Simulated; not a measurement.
# NGeSn3, PBE: a self-consistent calculation at fixed positions

Program: an electronic-structure code (development build), plane waves with its own PAW datasets. The cell is a known structure type with other elements put in, then strained and with its atoms displaced. It was generated, and needn't be a real material.

## Input

Lengths are in Å, energies in eV and positions fractional. Keys for the starting density, mixing and convergence are left out.

```yaml
crystal:
  lattice:
    - [4.708995, -0.012614, 0.033972]
    - [-0.012614, 4.718295, -0.046775]
    - [0.033972, -0.046775, 4.656139]
  atoms:
    - { symbol: "N", position: [0.499366, 0.483642, 0.515699] }
    - { symbol: Ge, position: [0.002343, 0.005881, 0.979673] }
    - { symbol: Sn, position: [0.978041, 0.500861, 0.475356] }
    - { symbol: Sn, position: [0.468821, 0.026077, 0.530709] }
    - { symbol: Sn, position: [0.502003, 0.522904, 0.986966] }
kpoints:
  mp_grid: { grid: [4, 4, 4], shift: [0.0, 0.0, 0.0] }
magnetization:
  spin_polarized: false
scf:
  occupations: { method: fermi_dirac }
  lower_state_search: "off"
hamiltonian:
  pseudopotentials: { kind: paw }
  xc: pbe
basis:
  ecutwfc: 420
```

## Result

- Free energy: -22748.9440 eV per cell, -4549.7888 eV per atom (its zero depends on the PAW datasets)
- Energy extrapolated to zero smearing: -22748.8830 eV per cell
- Valence electrons: 61
- k-points at the start of the run: 36
- Spin: not polarised

Electrons near each atom are the smooth valence density's integral over a sphere (radii in Å: N 1.02, Ge 1.40, Sn 1.40). The spheres may overlap, only waves up to 11 Å⁻¹ are summed, and the values aren't ionic charges.

| Atom | Electrons |
|---|---|
| N 1 | 4.82 |
| Ge 2 | 12.61 |
| Sn 3 | 12.17 |
| Sn 4 | 12.25 |
| Sn 5 | 12.20 |

Long-wave Fourier components of the smooth valence density, as its integral over the cell times exp(-iG·r), in electrons:

| h k l | d, Å | Re | Im |
|---|---|---|---|
| 0 1 0 | 4.718 | -3.38 | -1.00 |
| 1 0 0 | 4.709 | -3.27 | -0.69 |
| 0 0 1 | 4.655 | -3.13 | 3.18 |
| 0 1 -1 | 3.347 | 4.93 | -0.67 |
| 1 -1 0 | 3.341 | 5.58 | -3.32 |
| 1 0 1 | 3.334 | 5.35 | -2.30 |
| 1 1 0 | 3.324 | 4.96 | -2.97 |
| 1 0 -1 | 3.287 | 4.30 | 3.22 |
| 0 1 1 | 3.281 | 5.45 | 5.82 |
| 1 -1 1 | 2.746 | 27.7 | 6.98 |
| 1 1 -1 | 2.710 | 27.6 | -2.49 |
| 1 1 1 | 2.700 | 27.5 | 1.01 |
| 1 -1 -1 | 2.684 | 26.7 | 3.17 |
| 0 2 0 | 2.359 | 29.5 | -3.98 |

This state isn't known to be the ground state.
